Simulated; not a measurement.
# YNaS2, a composed functional: a self-consistent calculation at fixed positions

Program: an electronic-structure code (development build), plane waves with its own PAW datasets. The cell is strained, with displaced atoms. It was generated, and needn't be a real material.

## Input

Lengths are in Å, energies in eV and positions fractional. Keys for the starting density, mixing and convergence are left out.

```yaml
crystal:
  lattice:
    - [3.927708, 0.051098, -0.034]
    - [-1.919602, 3.399509, 0.006995]
    - [-2.005956, 1.096818, 6.719791]
  atoms:
    - { symbol: "Y", position: [0.538463, 0.481582, 0.491934] }
    - { symbol: Na, position: [0.028938, 0.977506, 0.995596] }
    - { symbol: S, position: [0.251467, 0.806813, 0.709943] }
    - { symbol: S, position: [0.722565, 0.258306, 0.239149] }
kpoints:
  mp_grid: { grid: [3, 3, 2], shift: [0, 0, 0] }
magnetization:
  spin_polarized: false
scf:
  occupations: { method: cold, width: 0.0183 }
hamiltonian:
  pseudopotentials: { kind: paw }
  xc:
    exchange: pbe
    correlation: pbe
    exx: { coeff: 0.148, omega: 0.263 }
basis:
  ecutwfc: 420
```

## Result

The hybrid ran on the mesh above. Its free energy and density were then corrected to a 5×5×3 mesh, by adding the change that a PBE run showed between the two meshes.

- Free energy: -7148.7873 eV per cell, -1787.1968 eV per atom (its zero depends on the PAW datasets)
- Valence electrons: 32
- k-points at the start of the run: 10
- Spin: not polarised

Electrons near each atom are the smooth valence density's integral over a sphere (radii in Å: Y 1.40, Na 1.40, S 1.32). The spheres may overlap, only waves up to 11 Å⁻¹ are summed, and the values aren't ionic charges.

| Atom | Electrons |
|---|---|
| Y 1 | 8.86 |
| Na 2 | 8.30 |
| S 3 | 5.45 |
| S 4 | 5.40 |

Long-wave Fourier components of the smooth valence density, as its integral over the cell times exp(-iG·r), in electrons:

| h k l | d, Å | Re | Im |
|---|---|---|---|
| 0 0 1 | 6.705 | -1.75 | -0.42 |
| 1 0 0 | 3.385 | 0.53 | 0.10 |
| 0 1 0 | 3.379 | 2.04 | 0.09 |
| 0 0 2 | 3.353 | 6.78 | -1.03 |
| 1 -1 -1 | 3.329 | 1.38 | -0.03 |
| 1 0 -1 | 3.277 | 6.10 | -2.62 |
| 0 1 1 | 3.236 | 6.22 | 2.39 |
| 1 -1 0 | 3.183 | 5.99 | -5.87 |
| 0 1 -1 | 2.838 | 15.7 | -0.65 |
| 1 0 1 | 2.819 | 15.9 | -0.75 |
| 1 -1 -2 | 2.814 | 15.1 | -4.66 |
| 1 0 -2 | 2.640 | 3.08 | -0.23 |
| 0 1 2 | 2.601 | 2.05 | 0.28 |
| 1 -1 1 | 2.568 | 2.40 | -0.19 |

This state isn't known to be the ground state.
